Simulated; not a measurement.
# W2Cu2O8, r2SCAN with spin-orbit coupling: a self-consistent calculation at fixed positions

Program: an electronic-structure code (development build), plane waves with its own PAW datasets. The cell matches entry 4000809 of the Crystallography Open Database, at 1.017 times its volume per atom.

## Input

Lengths are in Å, energies in eV and positions fractional. Keys for the starting density, mixing and convergence are left out.

```yaml
crystal:
  lattice:
    - [4.734951, 0.0, 0.0]
    - [0.735114, 5.827248, 0.0]
    - [-0.211685, -0.126218, 4.905773]
  atoms:
    - { symbol: W, position: [0.02117, 0.17347, 0.25421] }
    - { symbol: W, position: [0.97883, 0.82653, 0.74579] }
    - { symbol: Cu, position: [0.4953, 0.6601, 0.2453] }
    - { symbol: Cu, position: [0.5047, 0.3399, 0.7547] }
    - { symbol: O, position: [0.249, 0.3519, 0.4239] }
    - { symbol: O, position: [0.751, 0.6481, 0.5761] }
    - { symbol: O, position: [0.2162, 0.8811, 0.4276] }
    - { symbol: O, position: [0.7838, 0.1189, 0.5724] }
    - { symbol: O, position: [0.7362, 0.3801, 0.097] }
    - { symbol: O, position: [0.2638, 0.6199, 0.903] }
    - { symbol: O, position: [0.779, 0.9073, 0.0502] }
    - { symbol: O, position: [0.221, 0.0927, 0.9498] }
kpoints:
  mp_grid: { grid: [4, 3, 4], shift: [0.5, 0.5, 0.0] }
magnetization:
  noncollinear: true
  spin_orbit: true
scf:
  occupations: { method: fermi_dirac }
hamiltonian:
  pseudopotentials: { kind: paw_fr }
  xc: r2scan
basis:
  ecutwfc: 500
```

## Result

- Free energy: -38553.7309 eV per cell, -3212.8109 eV per atom (its zero depends on the PAW datasets)
- Energy extrapolated to zero smearing: -38553.6462 eV per cell
- Valence electrons: 114
- k-points at the start of the run: 24
- Spin: spinor wavefunctions, with every site's spin moment under 0.01 μB

Electrons near each atom are the smooth valence density's integral over a sphere (radii in Å: W 1.40, Cu 1.40, O 0.95). The spheres may overlap, only waves up to 11 Å⁻¹ are summed, and the values aren't ionic charges.

| Atom | Electrons |
|---|---|
| W 1 | 13.57 |
| W 2 | 13.57 |
| Cu 3 | 18.74 |
| Cu 4 | 18.74 |
| O 5 | 5.80 |
| O 6 | 5.80 |
| O 7 | 5.79 |
| O 8 | 5.79 |
| O 9 | 5.78 |
| O 10 | 5.78 |
| O 11 | 5.79 |
| O 12 | 5.79 |

Long-wave Fourier components of the smooth valence density, as its integral over the cell times exp(-iG·r), in electrons:

| h k l | d, Å | Re | Im |
|---|---|---|---|
| 0 1 0 | 5.825 | -5.44 | 0.00 |
| 0 0 1 | 4.906 | 0.31 | 0.00 |
| 1 0 0 | 4.694 | -9.89 | 0.00 |
| 1 1 0 | 3.899 | 27.5 | 0.00 |
| 0 1 -1 | 3.801 | -8.10 | 0.00 |
| 0 1 1 | 3.706 | 8.14 | 0.00 |
| 1 0 -1 | 3.461 | 1.04 | 0.00 |
| 1 -1 0 | 3.452 | 28.4 | 0.00 |
| 1 0 1 | 3.326 | -5.33 | 0.00 |
| 1 1 -1 | 3.130 | 41.2 | 0.00 |
| 1 1 1 | 2.981 | -35.4 | 0.00 |
| 0 2 0 | 2.913 | -17.9 | 0.00 |
| 1 -1 -1 | 2.842 | -32.9 | 0.00 |
| 1 -1 1 | 2.805 | 31.4 | 0.00 |

A later search on this cell and these settings reached a lower state, so the state above isn't the ground state.
